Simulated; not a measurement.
# PtP6Zn, r2SCAN: a self-consistent calculation at fixed positions

Program: an electronic-structure code (development build), plane waves with its own PAW datasets. The cell is a known structure type with other elements put in, then strained and with its atoms displaced. It was generated, and needn't be a real material.

## Input

Lengths are in Å, energies in eV and positions fractional. Keys for the starting density, mixing and convergence are left out.

```yaml
crystal:
  lattice:
    - [2.800952, 4.783804, -0.002373]
    - [-2.757073, 4.75847, 0.015996]
    - [-0.031618, -3.173483, 5.152612]
  atoms:
    - { symbol: Pt, position: [0.998372, 0.009422, 0.008926] }
    - { symbol: P, position: [0.223264, 0.656936, 0.747895] }
    - { symbol: P, position: [0.87535, 0.233746, 0.752766] }
    - { symbol: P, position: [0.636711, 0.858696, 0.747263] }
    - { symbol: P, position: [0.76272, 0.367486, 0.254621] }
    - { symbol: P, position: [0.132252, 0.773288, 0.267205] }
    - { symbol: P, position: [0.364237, 0.14461, 0.265774] }
    - { symbol: Zn, position: [0.503759, 0.492454, 0.497436] }
kpoints:
  mp_grid: { grid: [4, 4, 4], shift: [0.5, 0.0, 0.5] }
magnetization:
  spin_polarized: false
scf:
  occupations: { method: fermi_dirac, width: 0.1066 }
  lower_state_search: "off"
hamiltonian:
  pseudopotentials: { kind: paw }
  xc: r2scan
basis:
  ecutwfc: 500
```

## Result

- Free energy: -20404.9188 eV per cell, -2550.6148 eV per atom (its zero depends on the PAW datasets)
- Energy extrapolated to zero smearing: -20404.8238 eV per cell
- Valence electrons: 60
- k-points at the start of the run: 32
- Spin: not polarised

Electrons near each atom are the smooth valence density's integral over a sphere (radii in Å: Pt 1.40, P 1.39, Zn 1.40). The spheres may overlap, only waves up to 11 Å⁻¹ are summed, and the values aren't ionic charges.

| Atom | Electrons |
|---|---|
| Pt 1 | 18.63 |
| P 2 | 4.77 |
| P 3 | 4.92 |
| P 4 | 4.72 |
| P 5 | 4.87 |
| P 6 | 4.82 |
| P 7 | 4.85 |
| Zn 8 | 12.82 |

Long-wave Fourier components of the smooth valence density, as its integral over the cell times exp(-iG·r), in electrons:

| h k l | d, Å | Re | Im |
|---|---|---|---|
| 0 0 1 | 5.157 | 3.55 | -0.97 |
| 1 0 0 | 4.598 | 5.11 | 0.33 |
| 0 1 0 | 4.579 | 4.93 | -1.08 |
| 1 1 -1 | 4.555 | 4.54 | -0.15 |
| 1 0 -1 | 4.100 | 25.7 | 0.52 |
| 1 1 0 | 4.066 | 25.8 | -0.69 |
| 0 1 -1 | 4.056 | 26.0 | -0.15 |
| 0 1 1 | 3.018 | 17.2 | -0.62 |
| 1 0 1 | 3.011 | 17.7 | -0.09 |
| 1 1 -2 | 3.000 | 17.6 | 0.69 |
| 1 -1 0 | 2.779 | 14.4 | -0.16 |
| 2 1 -1 | 2.772 | 14.5 | -0.04 |
| 1 2 -1 | 2.750 | 13.8 | -0.15 |
| 1 0 -2 | 2.609 | 0.95 | 1.49 |

This state isn't known to be the ground state.
